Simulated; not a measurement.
# F6Br2, a composed functional: a self-consistent calculation at fixed positions

Program: an electronic-structure code (development build), plane waves with its own PAW datasets. The cell is a known structure type with other elements put in, at an estimated volume, with no exact symmetry. It was generated, and needn't be a real material.

## Input

Lengths are in Å, energies in eV and positions fractional. Keys for the starting density, mixing and convergence are left out.

```yaml
crystal:
  lattice:
    - [2.57672009, 3.45374474, -0.03646322]
    - [2.67898238, -3.52814918, 0.08028313]
    - [-0.05461148, 0.10586285, -7.08079004]
  atoms:
    - { symbol: F, position: [0.114276, 0.874901, 0.028737] }
    - { symbol: F, position: [0.870308, 0.116197, 0.522114] }
    - { symbol: F, position: [0.563076, 0.433362, 0.787172] }
    - { symbol: F, position: [0.429666, 0.534523, 0.281484] }
    - { symbol: F, position: [0.242507, 0.759189, 0.695752] }
    - { symbol: F, position: [0.754321, 0.24339, 0.191308] }
    - { symbol: Br, position: [0.336326, 0.655131, 0.927116] }
    - { symbol: Br, position: [0.65352, 0.346203, 0.436599] }
kpoints:
  mp_grid: { grid: [4, 4, 3], shift: [0.0, 0.5, 0.0] }
magnetization:
  spin_polarized: false
scf:
  occupations: { method: gaussian, width: 0.2454 }
  lower_state_search: "off"
hamiltonian:
  pseudopotentials: { kind: paw }
  xc: { exchange: { slater: 0.39, pbe: 0.61 }, correlation: pbe }
basis:
  ecutwfc: 420
```

## Result

- Free energy: -10249.7067 eV per cell, -1281.2133 eV per atom (its zero depends on the PAW datasets)
- Energy extrapolated to zero smearing: -10249.7067 eV per cell
- Valence electrons: 56
- k-points at the start of the run: 24
- Spin: not polarised

Electrons near each atom are the smooth valence density's integral over a sphere (radii in Å: F 0.96, Br 1.40). The spheres may overlap, only waves up to 11 Å⁻¹ are summed, and the values aren't ionic charges.

| Atom | Electrons |
|---|---|
| F 1 | 6.75 |
| F 2 | 6.74 |
| F 3 | 6.70 |
| F 4 | 6.69 |
| F 5 | 6.64 |
| F 6 | 6.61 |
| Br 7 | 7.28 |
| Br 8 | 7.08 |

Long-wave Fourier components of the smooth valence density, as its integral over the cell times exp(-iG·r), in electrons:

| h k l | d, Å | Re | Im |
|---|---|---|---|
| 0 0 1 | 7.077 | 0.24 | 0.01 |
| 0 1 0 | 4.255 | -6.72 | -0.94 |
| 1 0 0 | 4.141 | -6.25 | 0.05 |
| 0 1 -1 | 3.699 | 8.16 | 8.03 |
| 0 1 1 | 3.597 | -8.65 | 8.35 |
| 1 0 1 | 3.584 | 7.58 | -8.18 |
| 1 0 -1 | 3.564 | -6.90 | -7.71 |
| 0 0 2 | 3.539 | -3.96 | -1.29 |
| 1 -1 0 | 3.489 | -4.80 | -0.96 |
| 1 -1 1 | 3.169 | 4.20 | -8.13 |
| 1 -1 -1 | 3.091 | -4.33 | -6.53 |
| 0 1 -2 | 2.764 | 13.4 | 9.23 |
| 1 0 2 | 2.699 | 13.7 | -7.13 |
| 1 0 -2 | 2.682 | 13.3 | 9.00 |

This state isn't known to be the ground state.
